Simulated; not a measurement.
# SeP2O8Zr, r2SCAN with spin-orbit coupling: a self-consistent calculation at fixed positions

Program: an electronic-structure code (development build), plane waves with its own PAW datasets. The cell is a known structure type with other elements put in, at an estimated volume. It was generated, and needn't be a real material.

## Input

Lengths are in Å, energies in eV and positions fractional. Keys for the starting density, mixing and convergence are left out.

```yaml
crystal:
  lattice:
    - [5.051529, 0.0, 0.0]
    - [-2.525765, 4.374753, 0.0]
    - [0.0, 0.0, 7.572208]
  atoms:
    - { symbol: Se, position: [0.0, 0.0, 0.0] }
    - { symbol: P, position: [0.3333, 0.6667, 0.732] }
    - { symbol: P, position: [0.6667, 0.3333, 0.268] }
    - { symbol: O, position: [0.3333, 0.6667, 0.9298] }
    - { symbol: O, position: [0.6667, 0.3333, 0.0702] }
    - { symbol: Zr, position: [0.0, 0.0, 0.5] }
    - { symbol: O, position: [0.1745, 0.349, 0.6655] }
    - { symbol: O, position: [0.651, 0.8255, 0.6655] }
    - { symbol: O, position: [0.1745, 0.8255, 0.6655] }
    - { symbol: O, position: [0.349, 0.1745, 0.3345] }
    - { symbol: O, position: [0.8255, 0.651, 0.3345] }
    - { symbol: O, position: [0.8255, 0.1745, 0.3345] }
kpoints:
  mp_grid: { grid: [4, 4, 3], shift: [0.0, 0.0, 0.0] }
magnetization:
  noncollinear: true
  spin_orbit: true
scf:
  occupations: { method: cold, width: 0.0205 }
hamiltonian:
  pseudopotentials: { kind: paw_fr }
  xc: r2scan
basis:
  ecutwfc: 500
```

## Result

- Free energy: -15733.0155 eV per cell, -1311.0846 eV per atom (its zero depends on the PAW datasets)
- Energy extrapolated to zero smearing: -15733.0155 eV per cell
- Valence electrons: 86
- k-points at the start of the run: 17
- Spin: spinor wavefunctions, with every site's spin moment under 0.01 μB

Electrons near each atom are the smooth valence density's integral over a sphere (radii in Å: Se 1.40, P 1.39, O 0.95, Zr 1.40). The spheres may overlap, only waves up to 11 Å⁻¹ are summed, and the values aren't ionic charges.

| Atom | Electrons |
|---|---|
| Se 1 | 14.14 |
| P 2 | 10.95 |
| P 3 | 10.95 |
| O 4 | 5.81 |
| O 5 | 5.81 |
| Zr 6 | 10.93 |
| O 7 | 6.08 |
| O 8 | 6.08 |
| O 9 | 6.08 |
| O 10 | 6.08 |
| O 11 | 6.08 |
| O 12 | 6.08 |

Long-wave Fourier components of the smooth valence density, as its integral over the cell times exp(-iG·r), in electrons:

| h k l | d, Å | Re | Im |
|---|---|---|---|
| 0 0 1 | 7.572 | -3.61 | 0.00 |
| 1 -1 0 | 4.375 | 16.3 | 0.00 |
| 0 1 0 | 4.375 | 16.3 | 0.00 |
| 1 0 0 | 4.375 | 16.3 | 0.00 |
| 1 -1 1 | 3.788 | -17.3 | 0.00 |
| 1 -1 -1 | 3.788 | 14.8 | 0.00 |
| 0 1 1 | 3.788 | -17.3 | 0.00 |
| 0 1 -1 | 3.788 | 14.8 | 0.00 |
| 1 0 1 | 3.788 | 14.8 | 0.00 |
| 1 0 -1 | 3.788 | -17.3 | 0.00 |
| 0 0 2 | 3.786 | 6.41 | 0.00 |
| 1 -1 2 | 2.863 | 15.1 | 0.00 |
| 1 -1 -2 | 2.863 | 10.8 | 0.00 |
| 0 1 2 | 2.863 | 15.1 | 0.00 |

A later search on this cell and these settings reached a state 59 meV per atom lower, so the state above isn't the ground state.
